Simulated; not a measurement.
# O4IZr, PBE: a self-consistent calculation at fixed positions

Program: an electronic-structure code (development build), plane waves with its own PAW datasets. The cell is a known structure type with other elements put in, at an estimated volume. It was generated, and needn't be a real material.

## Input

Lengths are in Å, energies in eV and positions fractional. Keys for the starting density, mixing and convergence are left out.

```yaml
crystal:
  lattice:
    - [0.0, -2.115709, 3.421678]
    - [1.247165, -1.709044, -3.421678]
    - [6.488365, 0.0, 0.0]
  atoms:
    - { symbol: O, position: [0.65, 0.3, 0.05] }
    - { symbol: O, position: [0.35, 0.7, 0.95] }
    - { symbol: I, position: [0.5, 0.0, 0.5] }
    - { symbol: Zr, position: [0.0, 0.0, 0.0] }
    - { symbol: O, position: [0.887, 0.774, 0.339] }
    - { symbol: O, position: [0.113, 0.226, 0.661] }
kpoints:
  mp_grid: { grid: [5, 6, 3], shift: [0.0, 0.0, 0.0] }
magnetization:
  spin_polarized: false
scf:
  occupations: { method: fermi_dirac }
  lower_state_search: "off"
hamiltonian:
  pseudopotentials: { kind: paw }
  xc: pbe
basis:
  ecutwfc: 420
```

## Result

- Free energy: -13963.3114 eV per cell, -2327.2186 eV per atom (its zero depends on the PAW datasets)
- Energy extrapolated to zero smearing: -13963.2241 eV per cell
- Valence electrons: 53
- k-points at the start of the run: 46
- Spin: not polarised

Electrons near each atom are the smooth valence density's integral over a sphere (radii in Å: O 0.95, I 1.40, Zr 1.40). The spheres may overlap, only waves up to 11 Å⁻¹ are summed, and the values aren't ionic charges.

| Atom | Electrons |
|---|---|
| O 1 | 5.55 |
| O 2 | 5.55 |
| I 3 | 14.59 |
| Zr 4 | 10.06 |
| O 5 | 5.55 |
| O 6 | 5.55 |

Long-wave Fourier components of the smooth valence density, as its integral over the cell times exp(-iG·r), in electrons:

| h k l | d, Å | Re | Im |
|---|---|---|---|
| 0 0 1 | 6.058 | 0.05 | 0.00 |
| 1 -1 0 | 3.422 | -2.74 | 0.00 |
| 0 1 1 | 3.422 | -2.74 | 0.00 |
| 1 0 0 | 3.422 | -2.74 | 0.00 |
| 0 1 0 | 3.253 | 15.4 | 0.00 |
| 1 -1 -1 | 3.253 | 15.4 | 0.00 |
| 1 0 1 | 3.253 | 15.4 | 0.00 |
| 0 0 2 | 3.029 | 19.3 | 0.00 |
| 1 -1 1 | 2.765 | -0.36 | 0.00 |
| 0 1 2 | 2.765 | -0.35 | 0.00 |
| 1 0 -1 | 2.765 | -0.36 | 0.00 |
| 0 1 -1 | 2.515 | -10.8 | 0.00 |
| 1 0 2 | 2.515 | -10.8 | 0.00 |
| 1 -1 -2 | 2.515 | -10.8 | 0.00 |

This state isn't known to be the ground state.
